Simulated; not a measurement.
# NbF3K, B3LYP: a self-consistent calculation at fixed positions

Program: an electronic-structure code (development build), plane waves with its own PAW datasets. The cell is a known structure type with other elements put in, at an estimated volume. It was generated, and needn't be a real material.

## Input

Lengths are in Å, energies in eV and positions fractional. Keys for the starting density, mixing and convergence are left out.

```yaml
crystal:
  lattice:
    - [4.241719, 0.0, 0.0]
    - [0.0, 4.241719, 0.0]
    - [0.0, 0.0, 4.241719]
  atoms:
    - { symbol: Nb, position: [0.5, 0.5, 0.5], spin: 1.0 }
    - { symbol: F, position: [0.5, 0.5, 0.0], spin: 0.0 }
    - { symbol: F, position: [0.0, 0.5, 0.5], spin: 0.0 }
    - { symbol: F, position: [0.5, 0.0, 0.5], spin: 0.0 }
    - { symbol: K, position: [0.0, 0.0, 0.0], spin: 0.0 }
kpoints:
  mp_grid: { grid: [4, 4, 4], shift: [0, 0, 0] }
magnetization:
  spin_polarized: true
scf:
  occupations: { method: fermi_dirac }
hamiltonian:
  pseudopotentials: { kind: paw }
  xc: b3lyp
basis:
  ecutwfc: 420
```

## Result

- Free energy: -8543.8810 eV per cell, -1708.7762 eV per atom (its zero depends on the PAW datasets)
- Energy extrapolated to zero smearing: -8543.8800 eV per cell
- Valence electrons: 43
- k-points at the start of the run: 10
- Spin: collinear
- Total spin moment of the cell: about 3.0 μB

Electrons near each atom are the smooth valence density's integral over a sphere (radii in Å: Nb 1.40, F 0.96, K 1.40). The spheres may overlap, only waves up to 11 Å⁻¹ are summed, and the values aren't ionic charges. The spin moments are the program's own, from other spheres that don't overlap.

| Atom | Electrons | Spin moment, μB |
|---|---|---|
| Nb 1 | 11.63 | 1.47 |
| F 2 | 6.80 | 0.08 |
| F 3 | 6.80 | 0.08 |
| F 4 | 6.80 | 0.08 |
| K 5 | 7.80 | 0.01 |

Long-wave Fourier components of the smooth valence density, as its integral over the cell times exp(-iG·r), in electrons:

| h k l | d, Å | Re | Im |
|---|---|---|---|
| 0 0 1 | 4.242 | -9.01 | 0.00 |
| 0 1 0 | 4.242 | -9.01 | 0.00 |
| 1 0 0 | 4.242 | -9.01 | 0.00 |
| 0 1 1 | 2.999 | 6.42 | 0.00 |
| 0 1 -1 | 2.999 | 6.42 | 0.00 |
| 1 0 1 | 2.999 | 6.42 | 0.00 |
| 1 0 -1 | 2.999 | 6.42 | 0.00 |
| 1 1 0 | 2.999 | 6.42 | 0.00 |
| 1 -1 0 | 2.999 | 6.42 | 0.00 |
| 1 1 1 | 2.449 | 13.2 | 0.00 |
| 1 1 -1 | 2.449 | 13.2 | 0.00 |
| 1 -1 1 | 2.449 | 13.2 | 0.00 |
| 1 -1 -1 | 2.449 | 13.2 | 0.00 |
| 0 0 2 | 2.121 | 20.3 | 0.00 |

This state isn't known to be the ground state.
